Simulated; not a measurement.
# RbHg2F6, r2SCAN: a self-consistent calculation at fixed positions

Program: an electronic-structure code (development build), plane waves with its own PAW datasets. The cell is a crystal's, with a point defect. It was generated, and needn't be a real material.

## Input

Lengths are in Å, energies in eV and positions fractional. Keys for the starting density, mixing and convergence are left out.

```yaml
crystal:
  lattice:
    - [9.087237, -0.022142, 0.030951]
    - [-0.011071, 4.587365, 0.004912]
    - [0.015476, 0.004912, 4.692477]
  atoms:
    - { symbol: Rb, position: [0.003519, 0.043339, 0.029879] }
    - { symbol: Hg, position: [0.255612, 0.509451, 0.505525] }
    - { symbol: Hg, position: [0.734912, 0.51773, 0.534864] }
    - { symbol: F, position: [0.005992, 0.433782, 0.551011] }
    - { symbol: F, position: [0.479577, 0.504593, 0.502086] }
    - { symbol: F, position: [0.238857, 0.014533, 0.473241] }
    - { symbol: F, position: [0.764646, 0.020838, 0.516228] }
    - { symbol: F, position: [0.244347, 0.498682, 0.993091] }
    - { symbol: F, position: [0.730525, 0.510691, 0.977088] }
kpoints:
  mp_grid: { grid: [2, 4, 4], shift: [0.5, 0.5, 0.0] }
magnetization:
  spin_polarized: false
scf:
  occupations: { method: methfessel_paxton, width: 0.0479 }
  lower_state_search: "off"
hamiltonian:
  pseudopotentials: { kind: paw }
  xc: r2scan
total_charge: -1
basis:
  ecutwfc: 500
```

## Result

- Free energy: -35788.2340 eV per cell, -3976.4704 eV per atom (its zero depends on the PAW datasets)
- Energy extrapolated to zero smearing: -35788.2340 eV per cell
- Valence electrons: 92
- k-points at the start of the run: 16
- Spin: not polarised

Electrons near each atom are the smooth valence density's integral over a sphere (radii in Å: Rb 1.40, Hg 1.40, F 0.96). The spheres may overlap, only waves up to 11 Å⁻¹ are summed, and the values aren't ionic charges.

| Atom | Electrons |
|---|---|
| Rb 1 | 7.45 |
| Hg 2 | 18.50 |
| Hg 3 | 18.39 |
| F 4 | 6.69 |
| F 5 | 6.73 |
| F 6 | 6.70 |
| F 7 | 6.68 |
| F 8 | 6.69 |
| F 9 | 6.70 |

Long-wave Fourier components of the smooth valence density, as its integral over the cell times exp(-iG·r), in electrons:

| h k l | d, Å | Re | Im |
|---|---|---|---|
| 1 0 0 | 9.087 | 6.08 | -1.55 |
| 0 0 1 | 4.692 | -38.1 | 5.78 |
| 0 1 0 | 4.587 | -38.1 | -2.44 |
| 2 0 0 | 4.543 | -38.0 | -2.72 |
| 1 0 1 | 4.181 | 1.22 | 1.57 |
| 1 0 -1 | 4.158 | 11.2 | 0.75 |
| 1 -1 0 | 4.103 | 10.5 | 5.69 |
| 1 1 0 | 4.087 | 8.31 | -3.55 |
| 0 1 1 | 3.284 | 18.6 | -7.20 |
| 0 1 -1 | 3.277 | 18.4 | 7.57 |
| 2 0 1 | 3.275 | 20.0 | -4.71 |
| 2 0 -1 | 3.253 | 18.8 | 1.12 |
| 2 -1 0 | 3.236 | 19.5 | 7.06 |
| 2 1 0 | 3.220 | 19.7 | -2.36 |

This state isn't known to be the ground state.
